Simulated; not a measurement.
# Tl2Ge2P2S10, r2SCAN: a self-consistent calculation at fixed positions

Program: an electronic-structure code (development build), plane waves with its own PAW datasets. The cell is a known structure type with other elements put in, at an estimated volume. It was generated, and needn't be a real material.

## Input

Lengths are in Å, energies in eV and positions fractional. Keys for the starting density, mixing and convergence are left out.

```yaml
crystal:
  lattice:
    - [6.217045, 0.0, 0.0]
    - [-0.236194, 7.023643, 0.0]
    - [-1.194465, -2.557613, 8.541808]
  atoms:
    - { symbol: Tl, position: [0.27458, 0.31594, 0.5471] }
    - { symbol: Tl, position: [0.72542, 0.68406, 0.4529] }
    - { symbol: Ge, position: [0.5022, 0.2762, 0.0009] }
    - { symbol: Ge, position: [0.4978, 0.7238, 0.9991] }
    - { symbol: P, position: [0.723, 0.1032, 0.2715] }
    - { symbol: P, position: [0.277, 0.8968, 0.7285] }
    - { symbol: S, position: [0.3971, 0.0609, 0.1752] }
    - { symbol: S, position: [0.6029, 0.9391, 0.8248] }
    - { symbol: S, position: [0.333, 0.5428, 0.1337] }
    - { symbol: S, position: [0.667, 0.4572, 0.8663] }
    - { symbol: S, position: [0.8451, 0.3081, 0.1759] }
    - { symbol: S, position: [0.1549, 0.6919, 0.8241] }
    - { symbol: S, position: [0.1579, 0.1655, 0.8291] }
    - { symbol: S, position: [0.8421, 0.8345, 0.1709] }
    - { symbol: S, position: [0.7732, 0.185, 0.5029] }
    - { symbol: S, position: [0.2268, 0.815, 0.4971] }
kpoints:
  mp_grid: { grid: [3, 3, 2], shift: [0.0, 0.0, 0.5] }
magnetization:
  spin_polarized: false
scf:
  occupations: { method: fermi_dirac }
  lower_state_search: "off"
hamiltonian:
  pseudopotentials: { kind: paw }
  xc: r2scan
basis:
  ecutwfc: 500
```

## Result

- Free energy: -42104.7708 eV per cell, -2631.5482 eV per atom (its zero depends on the PAW datasets)
- Energy extrapolated to zero smearing: -42104.7691 eV per cell
- Valence electrons: 124
- k-points at the start of the run: 9
- Spin: not polarised

Electrons near each atom are the smooth valence density's integral over a sphere (radii in Å: Tl 1.40, Ge 1.40, P 1.39, S 1.32). The spheres may overlap, only waves up to 11 Å⁻¹ are summed, and the values aren't ionic charges.

| Atom | Electrons |
|---|---|
| Tl 1 | 11.14 |
| Tl 2 | 11.14 |
| Ge 3 | 13.07 |
| Ge 4 | 13.07 |
| P 5 | 5.69 |
| P 6 | 5.69 |
| S 7 | 5.45 |
| S 8 | 5.45 |
| S 9 | 5.35 |
| S 10 | 5.35 |
| S 11 | 5.46 |
| S 12 | 5.46 |
| S 13 | 5.45 |
| S 14 | 5.45 |
| S 15 | 5.47 |
| S 16 | 5.47 |

Long-wave Fourier components of the smooth valence density, as its integral over the cell times exp(-iG·r), in electrons:

| h k l | d, Å | Re | Im |
|---|---|---|---|
| 0 0 1 | 8.542 | 13.8 | 0.00 |
| 0 1 0 | 6.729 | -1.76 | 0.00 |
| 0 1 -1 | 6.224 | -1.19 | 0.00 |
| 1 0 0 | 6.145 | -29.8 | 0.00 |
| 1 0 -1 | 5.380 | -39.2 | 0.00 |
| 1 -1 0 | 4.715 | 8.42 | 0.00 |
| 0 1 1 | 4.674 | -2.00 | 0.00 |
| 1 0 1 | 4.671 | -8.84 | 0.00 |
| 1 1 -1 | 4.461 | 6.41 | 0.00 |
| 1 1 0 | 4.378 | -1.97 | 0.00 |
| 1 -1 1 | 4.290 | -3.02 | 0.00 |
| 0 0 2 | 4.271 | 25.8 | 0.00 |
| 0 1 -2 | 4.191 | -5.31 | 0.00 |
| 1 -1 -1 | 3.984 | -9.19 | 0.00 |

This state isn't known to be the ground state.
